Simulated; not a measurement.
# K4OCl2, HSE06: a self-consistent calculation at fixed positions

Program: an electronic-structure code (development build), plane waves with its own PAW datasets. The cell is a known structure type with other elements put in, then strained and with its atoms displaced. It was generated, and needn't be a real material.

## Input

Lengths are in Å, energies in eV and positions fractional. Keys for the starting density, mixing and convergence are left out.

```yaml
crystal:
  lattice:
    - [-0.071365, 5.1419, 0.042606]
    - [5.249042, -0.071365, -0.089758]
    - [2.733, 2.466837, -8.227582]
  atoms:
    - { symbol: K, position: [0.494308, 0.988344, 0.002823] }
    - { symbol: K, position: [0.986489, 0.505784, 0.004843] }
    - { symbol: K, position: [0.170049, 0.155418, 0.690397] }
    - { symbol: K, position: [0.835051, 0.842811, 0.308669] }
    - { symbol: O, position: [0.000368, 0.002663, 0.997031] }
    - { symbol: Cl, position: [0.349812, 0.351803, 0.292019] }
    - { symbol: Cl, position: [0.633697, 0.64129, 0.71064] }
kpoints:
  mp_grid: { grid: [2, 2, 1], shift: [0, 0, 0] }
magnetization:
  spin_polarized: false
scf:
  occupations: { method: methfessel_paxton, width: 0.0136 }
hamiltonian:
  pseudopotentials: { kind: paw }
  xc: hse06
basis:
  ecutwfc: 420
```

## Result

The hybrid ran on the mesh above. Its free energy and density were then corrected to a 4×4×3 mesh, by adding the change that a PBE run showed between the two meshes.

- Free energy: -8890.5411 eV per cell, -1270.0773 eV per atom (its zero depends on the PAW datasets)
- Valence electrons: 56
- k-points at the start of the run: 4
- Spin: not polarised

Electrons near each atom are the smooth valence density's integral over a sphere (radii in Å: K 1.40, O 0.95, Cl 1.28). The spheres may overlap, only waves up to 11 Å⁻¹ are summed, and the values aren't ionic charges.

| Atom | Electrons |
|---|---|
| K 1 | 7.89 |
| K 2 | 7.87 |
| K 3 | 7.84 |
| K 4 | 7.84 |
| O 5 | 5.61 |
| Cl 6 | 6.21 |
| Cl 7 | 6.20 |

Long-wave Fourier components of the smooth valence density, as its integral over the cell times exp(-iG·r), in electrons:

| h k l | d, Å | Re | Im |
|---|---|---|---|
| 0 0 1 | 8.200 | 13.2 | -0.24 |
| 0 1 1 | 5.046 | 7.02 | 0.83 |
| 0 1 0 | 4.947 | 6.67 | 0.55 |
| 1 0 0 | 4.927 | 5.68 | -0.15 |
| 1 0 1 | 4.883 | 7.93 | -0.05 |
| 0 0 2 | 4.100 | 0.31 | -0.33 |
| 0 1 2 | 3.851 | 2.53 | 0.84 |
| 1 0 -1 | 3.775 | 2.06 | 1.01 |
| 1 -1 0 | 3.722 | 14.7 | -0.39 |
| 0 1 -1 | 3.721 | 2.22 | 0.61 |
| 1 0 2 | 3.715 | 2.60 | 0.75 |
| 1 1 1 | 3.623 | 14.3 | -0.15 |
| 1 -1 -1 | 3.436 | -13.0 | -0.72 |
| 1 -1 1 | 3.344 | -11.6 | -0.01 |

This state isn't known to be the ground state.
